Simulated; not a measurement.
# O4Zr2, Hartree-Fock: a self-consistent calculation at fixed positions

Program: an electronic-structure code (development build), plane waves with its own PAW datasets. The cell is strained, with displaced atoms. It was generated, and needn't be a real material.

## Input

Lengths are in Å, energies in eV and positions fractional. Keys for the starting density, mixing and convergence are left out.

```yaml
crystal:
  lattice:
    - [3.61723008, -0.05611419, 0.0293251]
    - [-0.05611419, 3.62502593, 0.03121431]
    - [0.04230876, 0.04503442, 5.35804564]
  atoms:
    - { symbol: O, position: [0.00500237, 0.50722142, 0.0585577] }
    - { symbol: O, position: [0.99860373, 0.50056941, 0.55219124] }
    - { symbol: O, position: [0.49994811, 0.00282926, 0.44545528] }
    - { symbol: O, position: [0.51221144, 0.00904547, 0.9425703] }
    - { symbol: Zr, position: [0.98324676, 0.0055155, 0.97185322] }
    - { symbol: Zr, position: [0.47396072, 0.52427591, 0.47745446] }
kpoints:
  mp_grid: { grid: [4, 4, 2], shift: [0, 0, 0] }
magnetization:
  spin_polarized: false
scf:
  occupations: { method: gaussian, width: 0.2265 }
hamiltonian:
  pseudopotentials: { kind: paw }
  xc: hf
basis:
  ecutwfc: 420
```

## Result

The hybrid ran on the mesh above. Its free energy and density were then corrected to a 5×5×4 mesh, by adding the change that a PBE run showed between the two meshes.

- Free energy: -10516.6805 eV per cell, -1752.7801 eV per atom (its zero depends on the PAW datasets)
- Valence electrons: 48
- k-points at the start of the run: 20
- Spin: not polarised

Electrons near each atom are the smooth valence density's integral over a sphere (radii in Å: O 0.95, Zr 1.40). The spheres may overlap, only waves up to 11 Å⁻¹ are summed, and the values aren't ionic charges.

| Atom | Electrons |
|---|---|
| O 1 | 6.09 |
| O 2 | 6.13 |
| O 3 | 6.18 |
| O 4 | 6.20 |
| Zr 5 | 11.51 |
| Zr 6 | 11.61 |

Long-wave Fourier components of the smooth valence density, as its integral over the cell times exp(-iG·r), in electrons:

| h k l | d, Å | Re | Im |
|---|---|---|---|
| 0 0 1 | 5.357 | -0.17 | 0.18 |
| 0 1 0 | 3.623 | 0.09 | 0.68 |
| 1 0 0 | 3.616 | 0.04 | -0.11 |
| 0 1 1 | 3.026 | 11.8 | 1.04 |
| 1 0 1 | 3.020 | 10.9 | 3.32 |
| 0 1 -1 | 2.977 | 11.0 | -3.12 |
| 1 0 -1 | 2.974 | 11.6 | 0.12 |
| 0 0 2 | 2.679 | 23.4 | 3.38 |
| 1 -1 0 | 2.600 | -7.64 | 2.10 |
| 1 1 0 | 2.520 | -7.22 | 1.30 |
| 1 -1 -1 | 2.340 | 0.20 | -0.83 |
| 1 -1 1 | 2.339 | 0.22 | -0.36 |
| 1 1 1 | 2.301 | -0.03 | 1.15 |
| 1 1 -1 | 2.260 | 0.20 | 0.70 |

This state isn't known to be the ground state.
